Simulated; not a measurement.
# La2GeMgO6, a composed functional: a self-consistent calculation at fixed positions

Program: an electronic-structure code (development build), plane waves with its own PAW datasets. The cell is a slab in vacuum. It was generated, and needn't be a real material.

## Input

Lengths are in Å, energies in eV and positions fractional. Keys for the starting density, mixing and convergence are left out.

```yaml
crystal:
  lattice:
    - [5.590725, 0.0, 0.0]
    - [2.707078, -4.855957, 0.0]
    - [0.0, 0.0, 12.127052]
  atoms:
    - { symbol: La, position: [0.951488, 0.98684, 0.252752] }
    - { symbol: Ge, position: [0.629771, 0.592054, 0.144144] }
    - { symbol: Mg, position: [0.291154, 0.315818, 0.342257] }
    - { symbol: O, position: [0.456177, 0.923047, 0.265949] }
    - { symbol: O, position: [0.747742, 0.863177, 0.055749] }
    - { symbol: O, position: [0.978212, 0.461048, 0.216389] }
    - { symbol: O, position: [0.520498, 0.411664, 0.232193] }
    - { symbol: O, position: [0.340126, 0.771601, 0.086725] }
    - { symbol: O, position: [0.756195, 0.383456, 0.046041] }
    - { symbol: La, position: [0.295719, 0.318214, 0.051245] }
kpoints:
  mp_grid: { grid: [4, 4, 1], shift: [0.0, 0.5, 0.0] }
magnetization:
  spin_polarized: false
scf:
  occupations: { method: fermi_dirac, width: 0.0489 }
  lower_state_search: "off"
hamiltonian:
  pseudopotentials: { kind: paw }
  xc: { exchange: r2scan, correlation: pbe }
basis:
  ecutwfc: 500
```

## Result

- Free energy: -22171.5770 eV per cell, -2217.1577 eV per atom (its zero depends on the PAW datasets)
- Energy extrapolated to zero smearing: -22171.5573 eV per cell
- Valence electrons: 82
- k-points at the start of the run: 8
- Spin: not polarised

Electrons near each atom are the smooth valence density's integral over a sphere (radii in Å: La 1.40, Ge 1.40, Mg 1.40, O 0.95). The spheres may overlap, only waves up to 11 Å⁻¹ are summed, and the values aren't ionic charges.

| Atom | Electrons |
|---|---|
| La 1 | 8.03 |
| Ge 2 | 16.23 |
| Mg 3 | 9.01 |
| O 4 | 5.60 |
| O 5 | 5.53 |
| O 6 | 5.72 |
| O 7 | 5.83 |
| O 8 | 5.91 |
| O 9 | 5.91 |
| La 10 | 7.98 |

Long-wave Fourier components of the smooth valence density, as its integral over the cell times exp(-iG·r), in electrons:

| h k l | d, Å | Re | Im |
|---|---|---|---|
| 0 0 1 | 12.127 | 30.5 | -56.6 |
| 0 0 2 | 6.064 | -12.7 | -23.1 |
| 1 0 0 | 4.883 | -13.7 | 2.48 |
| 0 1 0 | 4.856 | -13.7 | -2.47 |
| 1 1 0 | 4.807 | -3.80 | -7.21 |
| 1 0 1 | 4.530 | -5.94 | 19.5 |
| 1 0 -1 | 4.530 | -7.38 | 1.23 |
| 0 1 1 | 4.508 | -9.89 | 15.4 |
| 0 1 -1 | 4.508 | -7.44 | -2.57 |
| 1 1 1 | 4.469 | -2.98 | -7.38 |
| 1 1 -1 | 4.469 | 9.06 | -10.7 |
| 0 0 3 | 4.042 | 4.27 | -4.19 |
| 1 0 2 | 3.803 | 13.9 | 8.44 |
| 1 0 -2 | 3.803 | -13.7 | -4.83 |

This state isn't known to be the ground state.
